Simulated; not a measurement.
# Pb3O2F2Cl2, BLYP: a self-consistent calculation at fixed positions

Program: an electronic-structure code (development build), plane waves with its own PAW datasets. The cell is a crystal's, with a point defect. It was generated, and needn't be a real material.

## Input

Lengths are in Å, energies in eV and positions fractional. Keys for the starting density, mixing and convergence are left out.

```yaml
crystal:
  lattice:
    - [-5.691059, 0.124392, -0.020404]
    - [0.124392, -5.784609, -0.06098]
    - [-0.03983, 2.959147, 6.155743]
  atoms:
    - { symbol: Pb, position: [0.733455, 0.868558, 0.307408] }
    - { symbol: Pb, position: [0.263831, 0.383698, 0.328183] }
    - { symbol: Pb, position: [0.239242, 0.14596, 0.730301] }
    - { symbol: O, position: [0.026963, 0.246907, 0.476965] }
    - { symbol: O, position: [0.992331, 0.738459, 0.509798] }
    - { symbol: F, position: [0.519402, 0.22812, 0.466709] }
    - { symbol: F, position: [0.492939, 0.797193, 0.504354] }
    - { symbol: Cl, position: [0.840985, 0.235806, 0.921477] }
    - { symbol: Cl, position: [0.253973, 0.802736, 0.998524] }
kpoints:
  mp_grid: { grid: [3, 4, 3], shift: [0.0, 0.0, 0.0] }
magnetization:
  spin_polarized: false
scf:
  occupations: { method: tetrahedron }
  lower_state_search: "off"
hamiltonian:
  pseudopotentials: { kind: paw }
  xc: blyp
basis:
  ecutwfc: 420
```

## Result

- Free energy: -40732.4537 eV per cell, -4525.8282 eV per atom (its zero depends on the PAW datasets)
- Valence electrons: 82
- k-points at the start of the run: 19
- Spin: not polarised

Electrons near each atom are the smooth valence density's integral over a sphere (radii in Å: Pb 1.40, O 0.95, F 0.96, Cl 1.28). The spheres may overlap, only waves up to 11 Å⁻¹ are summed, and the values aren't ionic charges.

| Atom | Electrons |
|---|---|
| Pb 1 | 11.91 |
| Pb 2 | 12.02 |
| Pb 3 | 11.83 |
| O 4 | 5.57 |
| O 5 | 5.40 |
| F 6 | 6.72 |
| F 7 | 6.74 |
| Cl 8 | 6.18 |
| Cl 9 | 6.12 |

Long-wave Fourier components of the smooth valence density, as its integral over the cell times exp(-iG·r), in electrons:

| h k l | d, Å | Re | Im |
|---|---|---|---|
| 0 0 1 | 6.124 | -24.0 | -8.22 |
| 1 0 0 | 5.687 | -0.28 | -12.2 |
| 0 1 -1 | 5.271 | -9.36 | -4.72 |
| 0 1 0 | 5.184 | 10.6 | -8.31 |
| 1 0 -1 | 4.184 | -3.24 | -3.09 |
| 1 0 1 | 4.151 | 12.8 | 5.38 |
| 1 -1 1 | 3.938 | 4.22 | -9.20 |
| 1 -1 0 | 3.914 | 9.58 | 9.30 |
| 1 1 -1 | 3.798 | -2.12 | -14.8 |
| 1 1 0 | 3.753 | -14.1 | 3.02 |
| 0 1 -2 | 3.369 | -8.88 | 8.84 |
| 0 1 1 | 3.301 | 6.57 | 6.67 |
| 0 0 2 | 3.062 | 7.56 | 15.2 |
| 1 -1 2 | 2.923 | -29.3 | 0.79 |

This state isn't known to be the ground state.
